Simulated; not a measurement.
# Li2Cl2, a composed functional: a self-consistent calculation at fixed positions

Program: an electronic-structure code (development build), plane waves with its own PAW datasets. The cell is strained, with displaced atoms. It was generated, and needn't be a real material.

## Input

Lengths are in Å, energies in eV and positions fractional. Keys for the starting density, mixing and convergence are left out.

```yaml
crystal:
  lattice:
    - [-2.58135, 5.083989, 2.529745]
    - [2.557486, -0.012868, 2.531617]
    - [2.544296, 2.523306, 0.000323]
  atoms:
    - { symbol: Li, position: [0.991785, 0.949198, 0.041613] }
    - { symbol: Li, position: [0.503666, 0.462505, 0.986211] }
    - { symbol: Cl, position: [0.27701, 0.770055, 0.493245] }
    - { symbol: Cl, position: [0.753611, 0.282752, 0.508892] }
kpoints:
  mp_grid: { grid: [3, 6, 6], shift: [0.5, 0.5, 0.0] }
magnetization:
  spin_polarized: false
scf:
  occupations: { method: fermi_dirac, width: 0.0799 }
  lower_state_search: "off"
hamiltonian:
  pseudopotentials: { kind: paw }
  xc: { exchange: r2scan, correlation: pbe }
basis:
  ecutwfc: 500
```

## Result

- Free energy: -2585.8712 eV per cell, -646.4678 eV per atom (its zero depends on the PAW datasets)
- Energy extrapolated to zero smearing: -2585.8712 eV per cell
- Valence electrons: 20
- k-points at the start of the run: 54
- Spin: not polarised

Electrons near each atom are the smooth valence density's integral over a sphere (radii in Å: Li 1.40, Cl 1.28). The spheres may overlap, only waves up to 11 Å⁻¹ are summed, and the values aren't ionic charges.

| Atom | Electrons |
|---|---|
| Li 1 | 2.68 |
| Li 2 | 2.86 |
| Cl 3 | 6.32 |
| Cl 4 | 6.33 |

Long-wave Fourier components of the smooth valence density, as its integral over the cell times exp(-iG·r), in electrons:

| h k l | d, Å | Re | Im |
|---|---|---|---|
| 1 0 0 | 5.886 | -0.89 | 0.25 |
| 0 1 1 | 3.070 | 0.74 | -0.60 |
| 0 1 0 | 3.059 | -0.36 | 0.20 |
| 1 0 1 | 3.052 | 0.12 | -0.53 |
| 1 -1 0 | 2.945 | -3.40 | -1.47 |
| 2 0 0 | 2.943 | -3.14 | 1.45 |
| 1 1 1 | 2.925 | -3.10 | 2.63 |
| 0 0 1 | 2.924 | -3.33 | -0.28 |
| 1 -1 -1 | 2.557 | 8.58 | -0.18 |
| 2 0 1 | 2.536 | 8.51 | -1.24 |
| 1 1 0 | 2.531 | 8.28 | -0.40 |
| 2 -1 0 | 2.347 | 0.86 | 0.08 |
| 1 0 -1 | 2.330 | 0.45 | 0.64 |
| 2 1 1 | 2.322 | 0.26 | -0.28 |

This state isn't known to be the ground state.
